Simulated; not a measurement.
# PbRbF6, r2SCAN0: a self-consistent calculation at fixed positions

Program: an electronic-structure code (development build), plane waves with its own PAW datasets. The cell is a known structure type with other elements put in, then strained and with its atoms displaced. It was generated, and needn't be a real material.

## Input

Lengths are in Å, energies in eV and positions fractional. Keys for the starting density, mixing and convergence are left out.

```yaml
crystal:
  lattice:
    - [3.775601, 2.208695, 2.55165]
    - [-3.732402, 2.122529, 2.561253]
    - [-0.053023, -4.346894, 2.569709]
  atoms:
    - { symbol: Pb, position: [0.969861, 0.9625, 0.011224] }
    - { symbol: Rb, position: [0.522396, 0.47103, 0.495856] }
    - { symbol: F, position: [0.714574, 0.785171, 0.106625] }
    - { symbol: F, position: [0.117434, 0.705529, 0.811478] }
    - { symbol: F, position: [0.792688, 0.112296, 0.719995] }
    - { symbol: F, position: [0.307701, 0.239092, 0.916264] }
    - { symbol: F, position: [0.889713, 0.30535, 0.196341] }
    - { symbol: F, position: [0.2022, 0.869289, 0.316567] }
kpoints:
  mp_grid: { grid: [2, 2, 2], shift: [0, 0, 0] }
magnetization:
  spin_polarized: false
scf:
  occupations: { method: fermi_dirac }
hamiltonian:
  pseudopotentials: { kind: paw }
  xc: r2scan0
basis:
  ecutwfc: 500
```

## Result

The hybrid ran on the mesh above. Its free energy and density were then corrected to a 4×4×4 mesh, by adding the change that an r2SCAN run showed between the two meshes.

- Free energy: -20044.9281 eV per cell, -2505.6160 eV per atom (its zero depends on the PAW datasets)
- Valence electrons: 65
- k-points at the start of the run: 8
- Spin: not polarised

Electrons near each atom are the smooth valence density's integral over a sphere (radii in Å: Pb 1.40, Rb 1.40, F 0.96). The spheres may overlap, only waves up to 11 Å⁻¹ are summed, and the values aren't ionic charges.

| Atom | Electrons |
|---|---|
| Pb 1 | 13.91 |
| Rb 2 | 7.46 |
| F 3 | 7.04 |
| F 4 | 6.80 |
| F 5 | 6.80 |
| F 6 | 6.61 |
| F 7 | 6.73 |
| F 8 | 6.76 |

Long-wave Fourier components of the smooth valence density, as its integral over the cell times exp(-iG·r), in electrons:

| h k l | d, Å | Re | Im |
|---|---|---|---|
| 1 0 0 | 4.982 | 13.5 | 2.90 |
| 0 0 1 | 4.977 | 15.3 | -1.34 |
| 0 1 0 | 4.936 | 11.0 | 1.70 |
| 1 0 -1 | 3.796 | 10.3 | 2.67 |
| 1 -1 0 | 3.753 | 8.73 | -1.89 |
| 0 1 -1 | 3.721 | 7.22 | 1.52 |
| 0 1 1 | 3.322 | 13.9 | 1.56 |
| 1 1 0 | 3.303 | 15.2 | 5.61 |
| 1 0 1 | 3.299 | 14.6 | 0.61 |
| 1 -1 -1 | 3.025 | 11.2 | 2.58 |
| 1 1 -1 | 2.993 | 7.58 | 4.14 |
| 1 -1 1 | 2.970 | 8.28 | 0.83 |
| 1 1 1 | 2.561 | -20.6 | 4.80 |
| 2 0 0 | 2.491 | -6.25 | 2.12 |

This state isn't known to be the ground state.
